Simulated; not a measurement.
# ZrRu4O8, PBEsol: a self-consistent calculation at fixed positions

Program: an electronic-structure code (development build), plane waves with its own PAW datasets. The cell is a known structure type with other elements put in, at an estimated volume. It was generated, and needn't be a real material.

## Input

Lengths are in Å, energies in eV and positions fractional. Keys for the starting density, mixing and convergence are left out.

```yaml
crystal:
  lattice:
    - [0.0, 0.0, 2.9776014]
    - [4.75020821, -4.75020821, 1.4888002]
    - [4.75020821, 4.75020821, -1.4888002]
  atoms:
    - { symbol: Zr, position: [0.5, 0.0, 0.0] }
    - { symbol: Ru, position: [0.1664, 0.18473, 0.51753] }
    - { symbol: Ru, position: [0.35113, 0.48247, 0.18472] }
    - { symbol: Ru, position: [0.8336, 0.81527, 0.48247] }
    - { symbol: Ru, position: [0.64887, 0.51753, 0.81528] }
    - { symbol: O, position: [0.5451, 0.2951, 0.3853] }
    - { symbol: O, position: [0.8402, 0.6147, 0.2951] }
    - { symbol: O, position: [0.4549, 0.7049, 0.6147] }
    - { symbol: O, position: [0.1598, 0.3853, 0.7049] }
    - { symbol: O, position: [0.7968, 0.0516, 0.6452] }
    - { symbol: O, position: [0.8484, 0.3548, 0.0516] }
    - { symbol: O, position: [0.2032, 0.9484, 0.3548] }
    - { symbol: O, position: [0.1516, 0.6452, 0.9484] }
kpoints:
  mp_grid: { grid: [6, 3, 3], shift: [0.0, 0.5, 0.5] }
magnetization:
  spin_polarized: false
scf:
  occupations: { method: fermi_dirac }
  lower_state_search: "off"
hamiltonian:
  pseudopotentials: { kind: paw }
  xc: pbesol
basis:
  ecutwfc: 420
```

## Result

- Free energy: -31871.0364 eV per cell, -2451.6182 eV per atom (its zero depends on the PAW datasets)
- Energy extrapolated to zero smearing: -31870.8990 eV per cell
- Valence electrons: 124
- k-points at the start of the run: 28
- Spin: not polarised

Electrons near each atom are the smooth valence density's integral over a sphere (radii in Å: Zr 1.40, Ru 1.40, O 0.95). The spheres may overlap, only waves up to 11 Å⁻¹ are summed, and the values aren't ionic charges.

| Atom | Electrons |
|---|---|
| Zr 1 | 9.74 |
| Ru 2 | 16.72 |
| Ru 3 | 16.72 |
| Ru 4 | 16.72 |
| Ru 5 | 16.72 |
| O 6 | 5.90 |
| O 7 | 5.90 |
| O 8 | 5.90 |
| O 9 | 5.90 |
| O 10 | 5.84 |
| O 11 | 5.83 |
| O 12 | 5.84 |
| O 13 | 5.83 |

Long-wave Fourier components of the smooth valence density, as its integral over the cell times exp(-iG·r), in electrons:

| h k l | d, Å | Re | Im |
|---|---|---|---|
| 0 0 1 | 6.718 | -14.8 | 0.00 |
| 0 1 0 | 6.718 | -14.8 | 0.00 |
| 0 1 1 | 4.750 | -19.4 | 0.00 |
| 0 1 -1 | 4.750 | -19.4 | 0.00 |
| 0 0 2 | 3.359 | 11.3 | 0.00 |
| 0 2 0 | 3.359 | 11.3 | 0.00 |
| 0 1 2 | 3.004 | 18.2 | 0.00 |
| 0 2 1 | 3.004 | 32.3 | 0.00 |
| 0 1 -2 | 3.004 | 32.3 | 0.00 |
| 0 2 -1 | 3.004 | 18.2 | 0.00 |
| 1 1 -1 | 2.841 | -3.02 | 0.00 |
| 1 0 0 | 2.841 | -3.02 | 0.00 |
| 1 0 -1 | 2.841 | -3.02 | 0.00 |
| 1 1 0 | 2.841 | -3.02 | 0.00 |

This state isn't known to be the ground state.
